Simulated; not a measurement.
# Ba2Ir2O6H6FeMg2, PBE: a self-consistent calculation at fixed positions

Program: an electronic-structure code (development build), plane waves with its own PAW datasets. The cell is a stack of two films. It was generated, and needn't be a real material.

## Input

Lengths are in Å, energies in eV and positions fractional. Keys for the starting density, mixing and convergence are left out.

```yaml
crystal:
  lattice:
    - [4.31932, -0.005537, -0.014905]
    - [0.00662, -5.173873, -0.019885]
    - [-0.032875, 0.03669, 9.444756]
  atoms:
    - { symbol: Ba, position: [0.329368, 0.135982, 0.083052] }
    - { symbol: Ba, position: [0.344291, 0.620624, 0.399505] }
    - { symbol: Ir, position: [0.82883, 0.639921, 0.081922] }
    - { symbol: Ir, position: [0.835032, 0.135041, 0.394135] }
    - { symbol: O, position: [0.836716, 0.873992, 0.242304] }
    - { symbol: O, position: [0.845333, 0.377372, 0.55619] }
    - { symbol: O, position: [0.340222, 0.623627, 0.08039] }
    - { symbol: O, position: [0.347017, 0.140498, 0.394436] }
    - { symbol: O, position: [0.838206, 0.381217, 0.231494] }
    - { symbol: O, position: [0.845426, 0.888949, 0.556326] }
    - { symbol: H, position: [0.447966, 0.575105, 0.724779] }
    - { symbol: H, position: [0.71982, 0.333108, 0.894151] }
    - { symbol: H, position: [0.956667, 0.080832, 0.741885] }
    - { symbol: H, position: [0.185485, 0.84183, 0.894706] }
    - { symbol: H, position: [0.198229, 0.315134, 0.885745] }
    - { symbol: H, position: [0.710677, 0.835371, 0.891173] }
    - { symbol: Fe, position: [0.965768, 0.086286, 0.893969] }
    - { symbol: Mg, position: [0.447049, 0.085533, 0.729409] }
    - { symbol: Mg, position: [0.953967, 0.585115, 0.735926] }
kpoints:
  mp_grid: { grid: [4, 4, 2], shift: [0.5, 0.0, 0.5] }
magnetization:
  spin_polarized: false
scf:
  occupations: { method: fermi_dirac }
  lower_state_search: "off"
hamiltonian:
  pseudopotentials: { kind: paw }
  xc: pbe
basis:
  ecutwfc: 420
```

## Result

- Free energy: -47593.9740 eV per cell, -2504.9460 eV per atom (its zero depends on the PAW datasets)
- Energy extrapolated to zero smearing: -47593.8174 eV per cell
- Valence electrons: 132
- k-points at the start of the run: 16
- Spin: not polarised

Electrons near each atom are the smooth valence density's integral over a sphere (radii in Å: Ba 1.40, Ir 1.40, O 0.95, H 0.66, Fe 1.40, Mg 1.40). The spheres may overlap, only waves up to 11 Å⁻¹ are summed, and the values aren't ionic charges.

| Atom | Electrons |
|---|---|
| Ba 1 | 7.63 |
| Ba 2 | 7.44 |
| Ir 3 | 16.02 |
| Ir 4 | 16.26 |
| O 5 | 5.74 |
| O 6 | 5.62 |
| O 7 | 5.61 |
| O 8 | 5.62 |
| O 9 | 5.72 |
| O 10 | 5.57 |
| H 11 | 0.62 |
| H 12 | 0.65 |
| H 13 | 0.74 |
| H 14 | 0.68 |
| H 15 | 0.72 |
| H 16 | 0.64 |
| Fe 17 | 16.85 |
| Mg 18 | 8.81 |
| Mg 19 | 8.96 |

Long-wave Fourier components of the smooth valence density, as its integral over the cell times exp(-iG·r), in electrons:

| h k l | d, Å | Re | Im |
|---|---|---|---|
| 0 0 1 | 9.444 | 5.20 | -8.57 |
| 0 1 0 | 5.174 | 11.7 | -8.06 |
| 0 0 2 | 4.722 | 2.95 | 6.87 |
| 0 1 -1 | 4.552 | -7.48 | 3.60 |
| 0 1 1 | 4.523 | -1.25 | 16.9 |
| 1 0 0 | 4.319 | 25.7 | 23.8 |
| 1 0 -1 | 3.938 | -0.62 | -9.09 |
| 1 0 1 | 3.918 | 12.3 | -0.33 |
| 0 1 -2 | 3.501 | -21.3 | -23.4 |
| 0 1 2 | 3.474 | 22.0 | 24.8 |
| 1 1 0 | 3.320 | -1.41 | -0.45 |
| 1 -1 0 | 3.312 | 2.04 | -1.05 |
| 1 0 -2 | 3.198 | -1.31 | -7.68 |
| 1 0 2 | 3.176 | 5.31 | 8.12 |

This state isn't known to be the ground state.
